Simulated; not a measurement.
# MgF6Cs2Tl, r2SCAN: a self-consistent calculation at fixed positions

Program: an electronic-structure code (development build), plane waves with its own PAW datasets. The cell is a known structure type with other elements put in, then strained and with its atoms displaced. It was generated, and needn't be a real material.

## Input

Lengths are in Å, energies in eV and positions fractional. Keys for the starting density, mixing and convergence are left out.

```yaml
crystal:
  lattice:
    - [-0.017678, 4.528089, 4.485445]
    - [4.519092, -0.005694, 4.473461]
    - [4.501826, 4.498839, 0.011573]
  atoms:
    - { symbol: Mg, position: [0.972472, 0.028233, 0.954937] }
    - { symbol: F, position: [0.83599, 0.169239, 0.196628] }
    - { symbol: F, position: [0.167272, 0.818442, 0.195082] }
    - { symbol: F, position: [0.221193, 0.764243, 0.793599] }
    - { symbol: F, position: [0.77299, 0.201355, 0.805702] }
    - { symbol: F, position: [0.279386, 0.212123, 0.75025] }
    - { symbol: F, position: [0.786606, 0.822866, 0.235142] }
    - { symbol: Cs, position: [0.257078, 0.255176, 0.230722] }
    - { symbol: Cs, position: [0.790364, 0.750495, 0.724363] }
    - { symbol: Tl, position: [0.508575, 0.469443, 0.504806] }
kpoints:
  mp_grid: { grid: [4, 4, 4], shift: [0.5, 0.5, 0.0] }
magnetization:
  spin_polarized: false
scf:
  occupations: { method: fermi_dirac, width: 0.033 }
  lower_state_search: "off"
hamiltonian:
  pseudopotentials: { kind: paw }
  xc: r2scan
basis:
  ecutwfc: 500
```

## Result

- Free energy: -29623.4995 eV per cell, -2962.3499 eV per atom (its zero depends on the PAW datasets)
- Energy extrapolated to zero smearing: -29623.4882 eV per cell
- Valence electrons: 83
- k-points at the start of the run: 32
- Spin: not polarised

Electrons near each atom are the smooth valence density's integral over a sphere (radii in Å: Mg 1.40, F 0.96, Cs 1.40, Tl 1.40). The spheres may overlap, only waves up to 11 Å⁻¹ are summed, and the values aren't ionic charges.

| Atom | Electrons |
|---|---|
| Mg 1 | 11.79 |
| F 2 | 6.74 |
| F 3 | 6.68 |
| F 4 | 6.71 |
| F 5 | 6.85 |
| F 6 | 6.71 |
| F 7 | 6.72 |
| Cs 8 | 6.69 |
| Cs 9 | 6.70 |
| Tl 10 | 11.07 |

Long-wave Fourier components of the smooth valence density, as its integral over the cell times exp(-iG·r), in electrons:

| h k l | d, Å | Re | Im |
|---|---|---|---|
| 1 0 0 | 5.222 | 8.63 | 1.75 |
| 0 1 0 | 5.204 | 11.3 | -3.24 |
| 1 1 1 | 5.195 | 8.54 | 0.86 |
| 0 0 1 | 5.177 | 6.97 | 2.63 |
| 0 1 1 | 4.519 | 21.6 | -3.05 |
| 1 0 1 | 4.516 | 21.7 | -2.90 |
| 1 1 0 | 4.474 | 21.2 | 8.67 |
| 1 -1 0 | 3.207 | 14.5 | 0.07 |
| 2 1 1 | 3.187 | 13.3 | 3.24 |
| 1 1 2 | 3.182 | 12.1 | 0.80 |
| 1 0 -1 | 3.179 | 12.3 | 4.00 |
| 1 2 1 | 3.179 | 14.5 | 4.04 |
| 0 1 -1 | 3.170 | 12.4 | 1.43 |
| 2 0 1 | 2.731 | -5.97 | 0.48 |

This state isn't known to be the ground state.
